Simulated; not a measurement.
# W3Al6, PBE: a self-consistent calculation at fixed positions

Program: an electronic-structure code (development build), plane waves with its own PAW datasets. The cell matches entry 1528542 of the Crystallography Open Database, at 0.970 times its volume per atom.

## Input

Lengths are in Å, energies in eV and positions fractional. Keys for the starting density, mixing and convergence are left out.

```yaml
crystal:
  lattice:
    - [4.694847, 0.0, 0.0]
    - [-2.347423, 4.065861, 0.0]
    - [0.0, 0.0, 6.539739]
  atoms:
    - { symbol: W, position: [0.5, 0.5, 0.1667] }
    - { symbol: W, position: [0.0, 0.5, 0.83337] }
    - { symbol: W, position: [0.5, 0.0, 0.50003] }
    - { symbol: Al, position: [0.8382, 0.1618, 0.1667] }
    - { symbol: Al, position: [0.6764, 0.8382, 0.83337] }
    - { symbol: Al, position: [0.8382, 0.6764, 0.50003] }
    - { symbol: Al, position: [0.1618, 0.8382, 0.1667] }
    - { symbol: Al, position: [0.3236, 0.1618, 0.83337] }
    - { symbol: Al, position: [0.1618, 0.3236, 0.50003] }
kpoints:
  mp_grid: { grid: [5, 5, 3], shift: [0.0, 0.0, 0.0] }
magnetization:
  spin_polarized: false
scf:
  occupations: { method: fermi_dirac, width: 0.0259 }
  lower_state_search: "off"
hamiltonian:
  pseudopotentials: { kind: paw }
  xc: pbe
basis:
  ecutwfc: 420
```

## Result

- Free energy: -34378.6771 eV per cell, -3819.8530 eV per atom (its zero depends on the PAW datasets)
- Energy extrapolated to zero smearing: -34378.6666 eV per cell
- Valence electrons: 60
- k-points at the start of the run: 10
- Spin: not polarised

Electrons near each atom are the smooth valence density's integral over a sphere (radii in Å: W 1.40, Al 1.40). The spheres may overlap, only waves up to 11 Å⁻¹ are summed, and the values aren't ionic charges.

| Atom | Electrons |
|---|---|
| W 1 | 12.68 |
| W 2 | 12.68 |
| W 3 | 12.68 |
| Al 4 | 2.77 |
| Al 5 | 2.77 |
| Al 6 | 2.77 |
| Al 7 | 2.77 |
| Al 8 | 2.77 |
| Al 9 | 2.77 |

Long-wave Fourier components of the smooth valence density, as its integral over the cell times exp(-iG·r), in electrons:

| h k l | d, Å | Re | Im |
|---|---|---|---|
| 0 1 0 | 4.066 | -8.20 | 0.00 |
| 1 0 0 | 4.066 | -8.20 | 0.00 |
| 1 -1 0 | 4.066 | -8.20 | 0.00 |
| 0 1 1 | 3.453 | -15.3 | 0.00 |
| 0 1 -1 | 3.453 | -15.3 | 0.00 |
| 1 0 1 | 3.453 | 7.67 | 13.3 |
| 1 0 -1 | 3.453 | 7.67 | -13.3 |
| 1 -1 1 | 3.453 | 7.66 | -13.3 |
| 1 -1 -1 | 3.453 | 7.66 | 13.3 |
| 0 1 2 | 2.548 | 11.4 | 0.00 |
| 0 1 -2 | 2.548 | 11.4 | 0.00 |
| 1 0 2 | 2.548 | -5.71 | 9.90 |
| 1 0 -2 | 2.548 | -5.71 | -9.90 |
| 1 -1 2 | 2.548 | -5.72 | -9.90 |

This state isn't known to be the ground state.
